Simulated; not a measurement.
# W5B10Ag2La2, PBE +U: a self-consistent calculation at fixed positions

Program: an electronic-structure code (development build), plane waves with its own PAW datasets. The cell is a stack of two films. It was generated, and needn't be a real material.

## Input

Lengths are in Å, energies in eV and positions fractional. Keys for the starting density, mixing and convergence are left out.

```yaml
crystal:
  lattice:
    - [3.495345, 0.010304, 0.047963]
    - [0.010349, 3.454008, -0.103269]
    - [0.291404, -0.624663, 21.550005]
  atoms:
    - { symbol: W, position: [0.803152, 0.302698, 0.088074] }
    - { symbol: W, position: [0.280511, 0.269406, 0.19061] }
    - { symbol: W, position: [0.760461, 0.259099, 0.285] }
    - { symbol: W, position: [0.27781, 0.286832, 0.39217] }
    - { symbol: W, position: [0.760161, 0.273919, 0.48685] }
    - { symbol: B, position: [0.786973, 0.758873, 0.011704] }
    - { symbol: B, position: [0.301394, 0.764221, 0.114327] }
    - { symbol: B, position: [0.768829, 0.77626, 0.215317] }
    - { symbol: B, position: [0.274575, 0.746839, 0.321226] }
    - { symbol: B, position: [0.745875, 0.775186, 0.424312] }
    - { symbol: B, position: [0.266833, 0.775234, 0.056423] }
    - { symbol: B, position: [0.747379, 0.748067, 0.152295] }
    - { symbol: B, position: [0.269593, 0.797479, 0.249501] }
    - { symbol: B, position: [0.727087, 0.793222, 0.354672] }
    - { symbol: B, position: [0.284212, 0.778367, 0.460981] }
    - { symbol: Ag, position: [0.397277, 0.311382, 0.69421] }
    - { symbol: Ag, position: [0.429834, 0.356993, 0.928019] }
    - { symbol: La, position: [0.958763, 0.85353, 0.586729] }
    - { symbol: La, position: [0.963676, 0.867578, 0.817286] }
kpoints:
  mp_grid: { grid: [5, 5, 1], shift: [0.0, 0.5, 0.5] }
magnetization:
  spin_polarized: false
scf:
  occupations: { method: fermi_dirac }
  lower_state_search: "off"
hamiltonian:
  pseudopotentials: { kind: paw }
  xc: pbe
  hubbard:
    projectors: all-electron-ortho-atomic
    sites: [{ species: W, l: d, u_eff: 1.55 }]
basis:
  ecutwfc: 420
```

## Result

- Free energy: -81141.9002 eV per cell, -4270.6263 eV per atom (its zero depends on the PAW datasets)
- Energy extrapolated to zero smearing: -81141.7210 eV per cell
- Valence electrons: 160
- k-points at the start of the run: 13
- Spin: not polarised

Electrons near each atom are the smooth valence density's integral over a sphere (radii in Å: W 1.40, B 1.15, Ag 1.40, La 1.40). The spheres may overlap, only waves up to 11 Å⁻¹ are summed, and the values aren't ionic charges.

| Atom | Electrons |
|---|---|
| W 1 | 12.72 |
| W 2 | 12.99 |
| W 3 | 12.87 |
| W 4 | 12.86 |
| W 5 | 12.80 |
| B 6 | 2.57 |
| B 7 | 3.92 |
| B 8 | 3.85 |
| B 9 | 3.51 |
| B 10 | 3.69 |
| B 11 | 3.57 |
| B 12 | 3.96 |
| B 13 | 3.70 |
| B 14 | 3.61 |
| B 15 | 3.13 |
| Ag 16 | 17.98 |
| Ag 17 | 17.90 |
| La 18 | 8.43 |
| La 19 | 8.21 |

Eigenvalues of the Hubbard occupation matrices (for one spin):

- W 1 5d: 0.35 0.43 0.51 0.54 0.57
- W 2 5d: 0.36 0.40 0.52 0.55 0.61
- W 3 5d: 0.38 0.43 0.49 0.55 0.57
- W 4 5d: 0.39 0.42 0.50 0.55 0.57
- W 5 5d: 0.44 0.44 0.46 0.57 0.60

Long-wave Fourier components of the smooth valence density, as its integral over the cell times exp(-iG·r), in electrons:

| h k l | d, Å | Re | Im |
|---|---|---|---|
| 0 0 1 | 21.516 | -3.34 | -20.6 |
| 0 0 2 | 10.758 | -3.88 | 0.74 |
| 0 0 3 | 7.172 | 0.73 | -2.26 |
| 0 0 4 | 5.379 | -4.32 | 20.8 |
| 0 0 5 | 4.303 | -20.6 | -1.30 |
| 0 0 6 | 3.586 | -9.08 | -2.22 |
| 1 0 0 | 3.494 | -14.6 | -3.52 |
| 1 0 1 | 3.464 | 2.05 | -10.9 |
| 0 1 0 | 3.450 | -12.8 | -40.9 |
| 0 1 -1 | 3.438 | -3.28 | 2.06 |
| 1 0 -1 | 3.434 | -15.8 | 4.41 |
| 0 1 1 | 3.375 | -11.1 | -0.94 |
| 1 0 2 | 3.351 | 5.06 | 4.79 |
| 0 1 -2 | 3.343 | -5.36 | 5.40 |

This state isn't known to be the ground state.
